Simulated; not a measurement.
# Ir3V, r2SCAN +U: a self-consistent calculation at fixed positions

Program: an electronic-structure code (development build), plane waves with its own PAW datasets. The cell is a known structure type with other elements put in, at an estimated volume. It was generated, and needn't be a real material.

## Input

Lengths are in Å, energies in eV and positions fractional. Keys for the starting density, mixing and convergence are left out.

```yaml
crystal:
  lattice:
    - [0.0, 3.829082, 0.0]
    - [3.829082, 0.0, 0.0]
    - [1.914541, 1.914541, -3.904798]
  atoms:
    - { symbol: Ir, position: [0.75, 0.25, 0.5] }
    - { symbol: Ir, position: [0.25, 0.75, 0.5] }
    - { symbol: Ir, position: [0.5, 0.5, 0.0] }
    - { symbol: V, position: [0.0, 0.0, 0.0] }
kpoints:
  mp_grid: { grid: [5, 5, 5], shift: [0.0, 0.0, 0.0] }
magnetization:
  spin_polarized: false
scf:
  occupations: { method: fermi_dirac }
  lower_state_search: "off"
hamiltonian:
  pseudopotentials: { kind: paw }
  xc: r2scan
  hubbard:
    projectors: all-electron-ortho-atomic
    sites:
      - { species: Ir, l: d, u_eff: 3.11 }
      - { species: V, l: d, u_eff: 2.11 }
basis:
  ecutwfc: 500
```

## Result

- Free energy: -38755.0691 eV per cell, -9688.7673 eV per atom (its zero depends on the PAW datasets)
- Energy extrapolated to zero smearing: -38755.0174 eV per cell
- Valence electrons: 64
- k-points at the start of the run: 18
- Spin: not polarised

Electrons near each atom are the smooth valence density's integral over a sphere (radii in Å: Ir 1.40, V 1.40). The spheres may overlap, only waves up to 11 Å⁻¹ are summed, and the values aren't ionic charges.

| Atom | Electrons |
|---|---|
| Ir 1 | 16.24 |
| Ir 2 | 16.24 |
| Ir 3 | 16.20 |
| V 4 | 12.28 |

Eigenvalues of the Hubbard occupation matrices (for one spin):

- Ir 1 5d: 0.72 0.79 0.79 0.82 0.88
- Ir 2 5d: 0.72 0.79 0.79 0.82 0.88
- Ir 3 5d: 0.72 0.72 0.79 0.86 0.90
- V 4 3d: 0.22 0.25 0.36 0.51 0.51

Long-wave Fourier components of the smooth valence density, as its integral over the cell times exp(-iG·r), in electrons:

| h k l | d, Å | Re | Im |
|---|---|---|---|
| 0 0 1 | 3.905 | -2.62 | 0.00 |
| 0 1 0 | 3.438 | -2.18 | 0.00 |
| 1 0 0 | 3.438 | -2.18 | 0.00 |
| 0 1 1 | 3.438 | -2.18 | 0.00 |
| 1 0 1 | 3.438 | -2.18 | 0.00 |
| 1 1 1 | 2.708 | -1.33 | 0.00 |
| 1 -1 0 | 2.708 | -1.33 | 0.00 |
| 1 1 0 | 2.225 | 26.7 | 0.00 |
| 1 -1 1 | 2.225 | 26.7 | 0.00 |
| 1 -1 -1 | 2.225 | 26.7 | 0.00 |
| 1 1 2 | 2.225 | 26.7 | 0.00 |
| 0 1 -1 | 2.153 | -0.43 | 0.00 |
| 1 0 -1 | 2.153 | -0.43 | 0.00 |
| 0 1 2 | 2.153 | -0.43 | 0.00 |

This state isn't known to be the ground state.
